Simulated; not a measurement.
# O8Bi4, PBE: a self-consistent calculation at fixed positions

Program: an electronic-structure code (development build), plane waves with its own PAW datasets. The cell is a known structure type with other elements put in, then strained and with its atoms displaced. It was generated, and needn't be a real material.

## Input

Lengths are in Å, energies in eV and positions fractional. Keys for the starting density, mixing and convergence are left out.

```yaml
crystal:
  lattice:
    - [4.049231, 0.002216, -0.00176]
    - [2.020311, -7.865216, -0.004213]
    - [0.002537, -0.002474, -5.83607]
  atoms:
    - { symbol: O, position: [0.208629, 0.625625, 0.508758] }
    - { symbol: O, position: [0.82651, 0.365259, 0.999944] }
    - { symbol: O, position: [0.7976, 0.377023, 0.465257] }
    - { symbol: O, position: [0.152712, 0.624674, 0.99148] }
    - { symbol: Bi, position: [0.077607, 0.835032, 0.765429] }
    - { symbol: Bi, position: [0.944204, 0.170599, 0.22361] }
    - { symbol: Bi, position: [0.306363, 0.390854, 0.745222] }
    - { symbol: Bi, position: [0.688158, 0.619901, 0.237066] }
    - { symbol: O, position: [0.602539, 0.817911, 0.739185] }
    - { symbol: O, position: [0.418851, 0.178521, 0.270377] }
    - { symbol: O, position: [0.978862, 0.004991, 0.971641] }
    - { symbol: O, position: [0.010988, 0.001892, 0.492965] }
kpoints:
  mp_grid: { grid: [5, 3, 3], shift: [0.0, 0.0, 0.0] }
magnetization:
  spin_polarized: false
scf:
  occupations: { method: fermi_dirac }
  lower_state_search: "off"
hamiltonian:
  pseudopotentials: { kind: paw }
  xc: pbe
basis:
  ecutwfc: 420
```

## Result

- Free energy: -54114.3727 eV per cell, -4509.5311 eV per atom (its zero depends on the PAW datasets)
- Energy extrapolated to zero smearing: -54114.3539 eV per cell
- Valence electrons: 108
- k-points at the start of the run: 23
- Spin: not polarised

Electrons near each atom are the smooth valence density's integral over a sphere (radii in Å: O 0.95, Bi 1.40). The spheres may overlap, only waves up to 11 Å⁻¹ are summed, and the values aren't ionic charges.

| Atom | Electrons |
|---|---|
| O 1 | 5.59 |
| O 2 | 5.68 |
| O 3 | 5.60 |
| O 4 | 5.66 |
| Bi 5 | 13.59 |
| Bi 6 | 13.39 |
| Bi 7 | 12.49 |
| Bi 8 | 12.49 |
| O 9 | 5.72 |
| O 10 | 5.71 |
| O 11 | 5.92 |
| O 12 | 5.68 |

Long-wave Fourier components of the smooth valence density, as its integral over the cell times exp(-iG·r), in electrons:

| h k l | d, Å | Re | Im |
|---|---|---|---|
| 0 1 0 | 7.866 | -6.35 | 0.05 |
| 0 0 1 | 5.836 | 2.56 | 0.33 |
| 0 1 1 | 4.689 | -14.8 | 0.87 |
| 0 1 -1 | 4.685 | 16.0 | -0.99 |
| 0 2 0 | 3.933 | -4.22 | -0.45 |
| 1 0 0 | 3.922 | 20.3 | -0.12 |
| 1 1 0 | 3.920 | 18.0 | -0.51 |
| 0 2 1 | 3.263 | -37.9 | 0.73 |
| 0 2 -1 | 3.260 | 35.3 | -3.25 |
| 1 0 1 | 3.256 | 23.5 | 3.25 |
| 1 1 1 | 3.256 | -21.8 | 0.76 |
| 1 0 -1 | 3.255 | -13.7 | 1.78 |
| 1 1 -1 | 3.253 | 22.4 | -1.61 |
| 1 -1 0 | 3.207 | 9.67 | 0.88 |

This state isn't known to be the ground state.
